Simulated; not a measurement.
# EuAg4In8, PBE: a self-consistent calculation at fixed positions

Program: an electronic-structure code (development build), plane waves with its own PAW datasets. The cell is strained, with displaced atoms. It was generated, and needn't be a real material.

## Input

Lengths are in Å, energies in eV and positions fractional. Keys for the starting density, mixing and convergence are left out.

```yaml
crystal:
  lattice:
    - [0.093174, -0.010776, 5.944003]
    - [5.05801, -4.965366, 3.060541]
    - [4.819239, 4.819769, -2.90182]
  atoms:
    - { symbol: Eu, position: [0.996703, 0.991186, 0.977817] }
    - { symbol: Ag, position: [0.456469, 0.046022, 0.457326] }
    - { symbol: Ag, position: [0.540435, 0.482407, 0.989366] }
    - { symbol: Ag, position: [0.041221, 0.006107, 0.479998] }
    - { symbol: Ag, position: [0.986837, 0.523068, 0.979508] }
    - { symbol: In, position: [0.027048, 0.339881, 0.346994] }
    - { symbol: In, position: [0.36352, 0.641622, 0.341902] }
    - { symbol: In, position: [0.039207, 0.660685, 0.69022] }
    - { symbol: In, position: [0.656469, 0.317541, 0.668863] }
    - { symbol: In, position: [0.465543, 0.78917, 0.759772] }
    - { symbol: In, position: [0.333845, 0.182223, 0.78666] }
    - { symbol: In, position: [0.567154, 0.169186, 0.217727] }
    - { symbol: In, position: [0.695292, 0.803273, 0.194815] }
kpoints:
  mp_grid: { grid: [4, 3, 3], shift: [0.5, 0.0, 0.5] }
magnetization:
  spin_polarized: false
scf:
  occupations: { method: fermi_dirac }
  lower_state_search: "off"
hamiltonian:
  pseudopotentials: { kind: paw }
  xc: pbe
basis:
  ecutwfc: 420
```

## Result

- Free energy: -83904.2537 eV per cell, -6454.1734 eV per atom (its zero depends on the PAW datasets)
- Energy extrapolated to zero smearing: -83903.7797 eV per cell
- Valence electrons: 197
- k-points at the start of the run: 18
- Spin: not polarised

Electrons near each atom are the smooth valence density's integral over a sphere (radii in Å: Eu 1.40, Ag 1.40, In 1.40). The spheres may overlap, only waves up to 11 Å⁻¹ are summed, and the values aren't ionic charges.

| Atom | Electrons |
|---|---|
| Eu 1 | 14.76 |
| Ag 2 | 18.32 |
| Ag 3 | 18.13 |
| Ag 4 | 18.24 |
| Ag 5 | 18.09 |
| In 6 | 11.49 |
| In 7 | 11.40 |
| In 8 | 11.50 |
| In 9 | 11.51 |
| In 10 | 11.59 |
| In 11 | 11.57 |
| In 12 | 11.68 |
| In 13 | 11.55 |

Long-wave Fourier components of the smooth valence density, as its integral over the cell times exp(-iG·r), in electrons:

| h k l | d, Å | Re | Im |
|---|---|---|---|
| 0 1 0 | 7.049 | 7.10 | -4.26 |
| 0 0 1 | 6.844 | 2.19 | 0.94 |
| 1 1 0 | 5.163 | 1.02 | -0.31 |
| 1 1 -1 | 5.083 | 0.31 | -0.46 |
| 1 0 0 | 5.070 | -6.73 | -3.50 |
| 1 0 -1 | 5.021 | -3.81 | 13.9 |
| 0 1 1 | 4.935 | -37.9 | 0.59 |
| 0 1 -1 | 4.886 | -33.0 | 15.9 |
| 1 2 0 | 3.619 | 5.20 | 1.37 |
| 1 2 -1 | 3.581 | -0.31 | -7.19 |
| 1 1 1 | 3.557 | 2.62 | 10.5 |
| 0 2 0 | 3.525 | 24.3 | -14.8 |
| 1 -1 0 | 3.523 | -2.49 | -15.0 |
| 1 0 1 | 3.517 | 11.4 | 18.9 |

This state isn't known to be the ground state.
